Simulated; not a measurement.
# F12Ag4Rb4, PBE: a self-consistent calculation at fixed positions

Program: an electronic-structure code (development build), plane waves with its own PAW datasets. The cell is a crystal's, with a point defect. It was generated, and needn't be a real material.

## Input

Lengths are in Å, energies in eV and positions fractional. Keys for the starting density, mixing and convergence are left out.

```yaml
crystal:
  lattice:
    - [-6.193519, -0.101114, 8.315032]
    - [3.143151, -3.206344, 4.230285]
    - [3.14672, 3.112368, 4.157068]
  atoms:
    - { symbol: F, position: [0.99518, 0.479983, 0.510317] }
    - { symbol: Ag, position: [0.504542, 0.003342, 0.992863] }
    - { symbol: Ag, position: [0.255964, 0.776398, 0.716272] }
    - { symbol: Ag, position: [0.754338, 0.228081, 0.276268] }
    - { symbol: F, position: [0.107103, 0.648301, 0.590342] }
    - { symbol: F, position: [0.606789, 0.17224, 0.122631] }
    - { symbol: F, position: [0.353958, 0.862614, 0.905531] }
    - { symbol: F, position: [0.870129, 0.411478, 0.418541] }
    - { symbol: Rb, position: [0.110158, 0.131658, 0.125274] }
    - { symbol: Rb, position: [0.613013, 0.613937, 0.662462] }
    - { symbol: Rb, position: [0.350174, 0.387048, 0.441099] }
    - { symbol: Rb, position: [0.880382, 0.840729, 0.90584] }
    - { symbol: F, position: [0.376496, 0.851655, 0.279764] }
    - { symbol: F, position: [0.883574, 0.391418, 0.833265] }
    - { symbol: F, position: [0.379159, 0.431141, 0.900054] }
    - { symbol: F, position: [0.878519, 0.908136, 0.36841] }
    - { symbol: Ag, position: [0.126415, 0.627033, 0.137858] }
    - { symbol: F, position: [0.607256, 0.09183, 0.672] }
    - { symbol: F, position: [0.157991, 0.094051, 0.66069] }
    - { symbol: F, position: [0.638796, 0.605506, 0.119349] }
kpoints:
  mp_grid: { grid: [2, 4, 4], shift: [0.0, 0.0, 0.0] }
magnetization:
  spin_polarized: false
scf:
  occupations: { method: fermi_dirac }
  lower_state_search: "off"
hamiltonian:
  pseudopotentials: { kind: paw }
  xc: pbe
basis:
  ecutwfc: 420
```

## Result

- Free energy: -53126.7554 eV per cell, -2656.3378 eV per atom (its zero depends on the PAW datasets)
- Energy extrapolated to zero smearing: -53126.6569 eV per cell
- Valence electrons: 196
- k-points at the start of the run: 20
- Spin: not polarised

Electrons near each atom are the smooth valence density's integral over a sphere (radii in Å: F 0.96, Ag 1.40, Rb 1.40). The spheres may overlap, only waves up to 11 Å⁻¹ are summed, and the values aren't ionic charges.

| Atom | Electrons |
|---|---|
| F 1 | 6.51 |
| Ag 2 | 18.40 |
| Ag 3 | 18.45 |
| Ag 4 | 17.99 |
| F 5 | 6.60 |
| F 6 | 6.67 |
| F 7 | 6.69 |
| F 8 | 6.56 |
| Rb 9 | 7.47 |
| Rb 10 | 7.47 |
| Rb 11 | 7.50 |
| Rb 12 | 7.46 |
| F 13 | 6.73 |
| F 14 | 6.60 |
| F 15 | 6.66 |
| F 16 | 6.67 |
| Ag 17 | 17.99 |
| F 18 | 6.73 |
| F 19 | 6.73 |
| F 20 | 6.65 |

Long-wave Fourier components of the smooth valence density, as the integral over the cell of the density times exp(-iG·r), in electrons:

| h k l | d, Å | Re | Im |
|---|---|---|---|
| 1 0 0 | 9.943 | -2.77 | -9.89 |
| 0 1 0 | 5.380 | 3.27 | 11.1 |
| 0 0 1 | 5.318 | 15.0 | -4.53 |
| 1 1 1 | 5.106 | 2.53 | -0.11 |
| 1 1 0 | 5.095 | 12.7 | 7.25 |
| 0 1 1 | 5.027 | -3.19 | 11.2 |
| 1 0 1 | 4.982 | 1.29 | -11.8 |
| 2 0 0 | 4.971 | -9.28 | -7.31 |
| 1 0 -1 | 4.443 | -46.3 | 3.16 |
| 1 -1 0 | 4.437 | -62.6 | -3.49 |
| 2 1 1 | 4.175 | 59.5 | -4.42 |
| 1 -1 -1 | 4.048 | -14.6 | -8.44 |
| 2 1 0 | 3.993 | 7.11 | 0.40 |
| 2 0 1 | 3.909 | 9.64 | -6.34 |

This state isn't known to be the ground state.
